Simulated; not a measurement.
# Sb6Zn8, r2SCAN: a self-consistent calculation at fixed positions

Program: an electronic-structure code (development build), plane waves with its own PAW datasets. The cell is a known structure type with other elements put in, at an estimated volume. It was generated, and needn't be a real material.

## Input

Lengths are in Å, energies in eV and positions fractional. Keys for the starting density, mixing and convergence are left out.

```yaml
crystal:
  lattice:
    - [-4.140466, 4.140466, 4.140466]
    - [4.140466, -4.140466, 4.140466]
    - [4.140466, 4.140466, -4.140466]
  atoms:
    - { symbol: Sb, position: [0.25, 0.625, 0.375] }
    - { symbol: Sb, position: [0.375, 0.25, 0.625] }
    - { symbol: Sb, position: [0.75, 0.875, 0.125] }
    - { symbol: Sb, position: [0.125, 0.75, 0.875] }
    - { symbol: Sb, position: [0.625, 0.375, 0.25] }
    - { symbol: Sb, position: [0.875, 0.125, 0.75] }
    - { symbol: Zn, position: [0.148, 0.148, 0.148] }
    - { symbol: Zn, position: [0.852, 0.5, 0.0] }
    - { symbol: Zn, position: [0.5, 0.0, 0.352] }
    - { symbol: Zn, position: [0.0, 0.852, 0.5] }
    - { symbol: Zn, position: [0.352, 0.5, 0.0] }
    - { symbol: Zn, position: [0.648, 0.648, 0.648] }
    - { symbol: Zn, position: [0.0, 0.352, 0.5] }
    - { symbol: Zn, position: [0.5, 0.0, 0.852] }
kpoints:
  mp_grid: { grid: [3, 3, 3], shift: [0.0, 0.0, 0.0] }
magnetization:
  spin_polarized: false
scf:
  occupations: { method: fermi_dirac }
  lower_state_search: "off"
hamiltonian:
  pseudopotentials: { kind: paw }
  xc: r2scan
basis:
  ecutwfc: 500
```

## Result

- Free energy: -65597.1578 eV per cell, -4685.5113 eV per atom (its zero depends on the PAW datasets)
- Energy extrapolated to zero smearing: -65597.0492 eV per cell
- Valence electrons: 186
- k-points at the start of the run: 4
- Spin: not polarised

Electrons near each atom are the smooth valence density's integral over a sphere (radii in Å: Sb 1.40, Zn 1.40). The spheres may overlap, only waves up to 11 Å⁻¹ are summed, and the values aren't ionic charges.

| Atom | Electrons |
|---|---|
| Sb 1 | 13.12 |
| Sb 2 | 13.12 |
| Sb 3 | 13.12 |
| Sb 4 | 13.12 |
| Sb 5 | 13.12 |
| Sb 6 | 13.12 |
| Zn 7 | 11.19 |
| Zn 8 | 11.19 |
| Zn 9 | 11.19 |
| Zn 10 | 11.19 |
| Zn 11 | 11.19 |
| Zn 12 | 11.19 |
| Zn 13 | 11.19 |
| Zn 14 | 11.19 |

Long-wave Fourier components of the smooth valence density, as its integral over the cell times exp(-iG·r), in electrons:

| h k l | d, Å | Re | Im |
|---|---|---|---|
| 0 1 1 | 3.381 | -3.48 | 10.3 |
| 0 1 -2 | 3.381 | -3.48 | 10.3 |
| 1 0 1 | 3.381 | -3.48 | 10.3 |
| 1 0 -2 | 3.381 | 3.48 | -10.3 |
| 1 -2 0 | 3.381 | -3.48 | 10.3 |
| 1 -2 1 | 3.381 | 3.48 | -10.3 |
| 2 -1 0 | 3.381 | 3.48 | 10.3 |
| 2 -1 -1 | 3.381 | 3.48 | 10.3 |
| 0 2 -1 | 3.381 | 3.48 | 10.3 |
| 1 1 0 | 3.381 | -3.48 | 10.3 |
| 1 1 -2 | 3.381 | 3.48 | -10.3 |
| 2 0 -1 | 3.381 | -3.48 | -10.3 |
| 0 0 2 | 2.928 | 6.43 | 0.00 |
| 0 2 0 | 2.928 | 6.43 | 0.00 |

This state isn't known to be the ground state.
